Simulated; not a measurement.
# Cl8GeMg3, PBE: a self-consistent calculation at fixed positions

Program: an electronic-structure code (development build), plane waves with its own PAW datasets. The cell is a known structure type with other elements put in, then strained and with its atoms displaced. It was generated, and needn't be a real material.

## Input

Lengths are in Å, energies in eV and positions fractional. Keys for the starting density, mixing and convergence are left out.

```yaml
crystal:
  lattice:
    - [6.245798, -0.003256, 0.024697]
    - [0.914324, 6.327694, 0.026325]
    - [0.883551, 0.096516, 6.848432]
  atoms:
    - { symbol: Cl, position: [0.499159, 0.235915, 0.907691] }
    - { symbol: Cl, position: [0.492338, 0.752899, 0.085497] }
    - { symbol: Cl, position: [0.832103, 0.219547, 0.49343] }
    - { symbol: Cl, position: [0.171169, 0.783605, 0.505323] }
    - { symbol: Cl, position: [0.718912, 0.704133, 0.433843] }
    - { symbol: Cl, position: [0.282105, 0.297766, 0.57675] }
    - { symbol: Ge, position: [0.993541, 0.498004, 0.495758] }
    - { symbol: Mg, position: [0.005991, 0.988166, 0.99062] }
    - { symbol: Mg, position: [0.65423, 0.219067, 0.167313] }
    - { symbol: Mg, position: [0.356147, 0.76243, 0.828817] }
    - { symbol: Cl, position: [0.089725, 0.467294, 0.196672] }
    - { symbol: Cl, position: [0.882701, 0.533723, 0.809883] }
kpoints:
  mp_grid: { grid: [3, 3, 3], shift: [0.5, 0.0, 0.0] }
magnetization:
  spin_polarized: false
scf:
  occupations: { method: fermi_dirac }
  lower_state_search: "off"
hamiltonian:
  pseudopotentials: { kind: paw }
  xc: pbe
basis:
  ecutwfc: 420
```

## Result

- Free energy: -18709.3456 eV per cell, -1559.1121 eV per atom (its zero depends on the PAW datasets)
- Energy extrapolated to zero smearing: -18709.3450 eV per cell
- Valence electrons: 100
- k-points at the start of the run: 14
- Spin: not polarised

Electrons near each atom are the smooth valence density's integral over a sphere (radii in Å: Cl 1.28, Ge 1.40, Mg 1.40). The spheres may overlap, only waves up to 11 Å⁻¹ are summed, and the values aren't ionic charges.

| Atom | Electrons |
|---|---|
| Cl 1 | 6.29 |
| Cl 2 | 6.32 |
| Cl 3 | 6.33 |
| Cl 4 | 6.28 |
| Cl 5 | 6.37 |
| Cl 6 | 6.31 |
| Ge 7 | 14.09 |
| Mg 8 | 8.84 |
| Mg 9 | 8.97 |
| Mg 10 | 9.10 |
| Cl 11 | 6.38 |
| Cl 12 | 6.31 |

Long-wave Fourier components of the smooth valence density, as its integral over the cell times exp(-iG·r), in electrons:

| h k l | d, Å | Re | Im |
|---|---|---|---|
| 0 0 1 | 6.845 | -3.47 | 0.78 |
| 0 1 0 | 6.327 | -13.4 | 0.70 |
| 1 0 0 | 6.131 | 11.8 | 0.94 |
| 1 0 1 | 4.889 | -7.47 | -1.59 |
| 1 1 0 | 4.745 | -0.56 | -0.96 |
| 0 1 1 | 4.688 | 11.9 | 0.83 |
| 0 1 -1 | 4.606 | 25.0 | 0.56 |
| 1 0 -1 | 4.301 | -26.7 | 0.68 |
| 1 -1 0 | 4.126 | -21.6 | -0.47 |
| 1 1 1 | 4.123 | 25.6 | 1.70 |
| 1 1 -1 | 3.709 | 13.0 | 0.01 |
| 1 -1 1 | 3.656 | 12.4 | 1.80 |
| 1 -1 -1 | 3.422 | 3.34 | -2.16 |
| 0 0 2 | 3.422 | 21.0 | 1.37 |

This state isn't known to be the ground state.
